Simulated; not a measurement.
# NPbCa3, a composed functional: a self-consistent calculation at fixed positions

Program: an electronic-structure code (development build), plane waves with its own PAW datasets. The cell is a slab in vacuum. It was generated, and needn't be a real material.

## Input

Lengths are in Å, energies in eV and positions fractional. Keys for the starting density, mixing and convergence are left out.

```yaml
crystal:
  lattice:
    - [4.757676, 0.0, 0.0]
    - [-0.08372, -4.80606, 0.0]
    - [0.0, 0.0, 19.34637929]
  atoms:
    - { symbol: "N", position: [0.501033, 0.527753, 0.43990934] }
    - { symbol: Pb, position: [0.024531, 0.008539, 0.5606413] }
    - { symbol: Ca, position: [0.968307, 0.447356, 0.4393587] }
    - { symbol: Ca, position: [0.466209, 0.459095, 0.56050005] }
    - { symbol: Ca, position: [0.499055, 0.992779, 0.45169097] }
kpoints:
  mp_grid: { grid: [4, 4, 1], shift: [0.5, 0.0, 0.0] }
magnetization:
  spin_polarized: false
scf:
  occupations: { method: fermi_dirac, width: 0.0162 }
  lower_state_search: "off"
hamiltonian:
  pseudopotentials: { kind: paw }
  xc:
    exchange: { pbe: { weight: 1.0, kappa: 1.194, mu: 0.1773 } }
    correlation: lda
efield:
  axis: 3
  dipole_correction: true
  amplitude: 0.073
basis:
  ecutwfc: 420
```

## Result

- Free energy: -17814.2130 eV per cell, -3562.8426 eV per atom (its zero depends on the PAW datasets)
- Energy extrapolated to zero smearing: -17814.2123 eV per cell
- Valence electrons: 49
- k-points at the start of the run: 8
- Spin: not polarised

Electrons near each atom are the smooth valence density's integral over a sphere (radii in Å: N 1.02, Pb 1.40, Ca 1.40). The spheres may overlap, only waves up to 11 Å⁻¹ are summed, and the values aren't ionic charges.

| Atom | Electrons |
|---|---|
| N 1 | 4.76 |
| Pb 2 | 12.19 |
| Ca 3 | 8.60 |
| Ca 4 | 8.54 |
| Ca 5 | 8.65 |

Long-wave Fourier components of the smooth valence density, as its integral over the cell times exp(-iG·r), in electrons:

| h k l | d, Å | Re | Im |
|---|---|---|---|
| 0 0 1 | 19.346 | -45.0 | 0.36 |
| 0 0 2 | 9.673 | 34.2 | -0.37 |
| 0 0 3 | 6.449 | -19.5 | -0.12 |
| 0 0 4 | 4.837 | 4.42 | 1.00 |
| 0 1 0 | 4.806 | -0.65 | -3.76 |
| 1 0 0 | 4.757 | -1.56 | -1.75 |
| 0 1 1 | 4.664 | 0.89 | 6.97 |
| 0 1 -1 | 4.664 | 0.02 | -0.06 |
| 1 0 1 | 4.619 | 3.36 | 4.19 |
| 1 0 -1 | 4.619 | -0.06 | -0.98 |
| 0 1 2 | 4.304 | -0.67 | -8.67 |
| 0 1 -2 | 4.304 | 0.88 | 3.44 |
| 1 0 2 | 4.269 | -4.93 | -5.80 |
| 1 0 -2 | 4.269 | 1.18 | 3.40 |

This state isn't known to be the ground state.
